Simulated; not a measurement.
# CuN2Cl2, PBE with spin-orbit coupling: a self-consistent calculation at fixed positions

Program: an electronic-structure code (development build), plane waves with its own PAW datasets. The cell is a known structure type with other elements put in, at an estimated volume. It was generated, and needn't be a real material.

## Input

Lengths are in Å, energies in eV and positions fractional. Keys for the starting density, mixing and convergence are left out.

```yaml
crystal:
  lattice:
    - [3.974754, 4.028585, 0.0]
    - [3.974754, -4.028585, 0.0]
    - [0.0, 0.0, -3.848664]
  atoms:
    - { symbol: Cu, position: [0.0, 0.0, 0.0], spin: 1, spin_axis: [0.0, 0.0, -1.0] }
    - { symbol: "N", position: [0.25, 0.75, 0.0] }
    - { symbol: "N", position: [0.75, 0.25, 0.0] }
    - { symbol: Cl, position: [0.226, 0.226, 0.5] }
    - { symbol: Cl, position: [0.774, 0.774, 0.5] }
kpoints:
  mp_grid: { grid: [3, 3, 5], shift: [0.0, 0.0, 0.0] }
magnetization:
  noncollinear: true
  spin_orbit: true
scf:
  occupations: { method: fermi_dirac }
hamiltonian:
  pseudopotentials: { kind: paw_fr }
  xc: pbe
basis:
  ecutwfc: 420
```

## Result

- Free energy: -9543.5558 eV per cell, -1908.7112 eV per atom (its zero depends on the PAW datasets)
- Energy extrapolated to zero smearing: -9543.4925 eV per cell
- Valence electrons: 43
- k-points at the start of the run: 45 (the crystal's symmetry wasn't imposed)
- Spin: spinor wavefunctions
- Total spin moment of the cell: about (0.0, 0.0, 4.7) μB

Electrons near each atom are the smooth valence density's integral over a sphere (radii in Å: Cu 1.40, N 1.02, Cl 1.28). The spheres may overlap, only waves up to 11 Å⁻¹ are summed, and the values aren't ionic charges. The spin moments are the program's own, under a smooth weight round each atom that overlaps its neighbours', so an atom can show some of a neighbour's spin and they needn't add up to the total.

| Atom | Electrons | Spin moment (x, y, z), μB |
|---|---|---|
| Cu 1 | 18.30 | 0.00, 0.00, 0.22 |
| N 2 | 4.13 | 0.00, 0.92, 1.80 |
| N 3 | 4.13 | 0.00, -0.92, 1.80 |
| Cl 4 | 6.02 | 0.00, 0.00, 0.14 |
| Cl 5 | 6.02 | 0.00, 0.00, 0.14 |

Long-wave Fourier components of the smooth valence density, as its integral over the cell times exp(-iG·r), in electrons:

| h k l | d, Å | Re | Im |
|---|---|---|---|
| 0 1 0 | 5.659 | 19.0 | 0.00 |
| 1 0 0 | 5.659 | 19.0 | 0.00 |
| 1 -1 0 | 4.029 | 17.7 | 0.00 |
| 1 1 0 | 3.975 | 14.5 | 0.00 |
| 0 0 1 | 3.849 | 14.0 | 0.00 |
| 0 1 1 | 3.182 | 13.6 | 0.00 |
| 0 1 -1 | 3.182 | 13.6 | 0.00 |
| 1 0 1 | 3.182 | 13.6 | 0.00 |
| 1 0 -1 | 3.182 | 13.6 | 0.00 |
| 0 2 0 | 2.829 | 2.10 | 0.00 |
| 2 0 0 | 2.829 | 2.10 | 0.00 |
| 1 -1 1 | 2.783 | 1.91 | 0.00 |
| 1 -1 -1 | 2.783 | 1.91 | 0.00 |
| 1 1 1 | 2.765 | 25.6 | 0.00 |

This state isn't known to be the ground state.
